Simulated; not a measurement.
# GdS, r2SCAN +U: a self-consistent calculation at fixed positions

Program: an electronic-structure code (development build), plane waves with its own PAW datasets. The cell is a slab in vacuum. It was generated, and needn't be a real material.

## Input

Lengths are in Å, energies in eV and positions fractional. Keys for the starting density, mixing and convergence are left out.

```yaml
crystal:
  lattice:
    - [4.3258, 0.0, 0.0]
    - [-2.20623, -3.727374, 0.0]
    - [0.0, 0.0, 18.79608184]
  atoms:
    - { symbol: Gd, position: [0.587153, 0.423315, 0.45222191] }
    - { symbol: S, position: [0.244088, 0.758161, 0.54777809] }
kpoints:
  mp_grid: { grid: [5, 5, 1], shift: [0.5, 0.0, 0.0] }
magnetization:
  spin_polarized: true
scf:
  occupations: { method: fermi_dirac }
hamiltonian:
  pseudopotentials: { kind: paw }
  xc: r2scan
  hubbard:
    projectors: all-electron-ortho-atomic
    sites: [{ species: Gd, l: f, u: 6.26, j: 0.98 }]
efield:
  axis: 3
  dipole_correction: true
  amplitude: 0.198
basis:
  ecutwfc: 500
```

## Result

- Free energy: -10252.7850 eV per cell, -5126.3925 eV per atom (its zero depends on the PAW datasets)
- Energy extrapolated to zero smearing: -10252.7801 eV per cell
- Valence electrons: 24
- k-points at the start of the run: 13
- Spin: collinear
- Total spin moment of the cell: about 8.0 μB

Electrons near each atom are the smooth valence density's integral over a sphere (radii in Å: Gd 1.40, S 1.32). The spheres may overlap, only waves up to 11 Å⁻¹ are summed, and the values aren't ionic charges. The spin moments are the program's own, from other spheres that don't overlap.

| Atom | Electrons | Spin moment, μB |
|---|---|---|
| Gd 1 | 15.40 | 7.27 |
| S 2 | 5.07 | -0.11 |

Eigenvalues of the Hubbard occupation matrices (spin up; spin down):

- Gd 1 4f: 1.00 1.00 1.00 1.00 1.00 1.00 1.00; 0.00 0.00 0.00 0.00 0.00 0.00 0.00

Long-wave Fourier components of the smooth valence density, as its integral over the cell times exp(-iG·r), in electrons:

| h k l | d, Å | Re | Im |
|---|---|---|---|
| 0 0 1 | 18.796 | -22.5 | -3.42 |
| 0 0 2 | 9.398 | 18.3 | 6.16 |
| 0 0 3 | 6.265 | -12.6 | -7.92 |
| 0 0 4 | 4.699 | 6.66 | 8.69 |
| 1 -1 0 | 3.760 | 2.62 | -10.6 |
| 0 0 5 | 3.759 | -1.28 | -8.58 |
| 0 1 0 | 3.727 | -10.4 | -2.00 |
| 1 0 0 | 3.723 | -10.0 | 2.68 |
| 1 -1 1 | 3.687 | -5.38 | 7.21 |
| 1 -1 -1 | 3.687 | 0.38 | 12.8 |
| 0 1 1 | 3.656 | 7.21 | 5.02 |
| 0 1 -1 | 3.656 | 12.4 | -1.19 |
| 1 0 1 | 3.652 | 12.3 | 0.42 |
| 1 0 -1 | 3.652 | 6.68 | -5.54 |

This state isn't known to be the ground state.
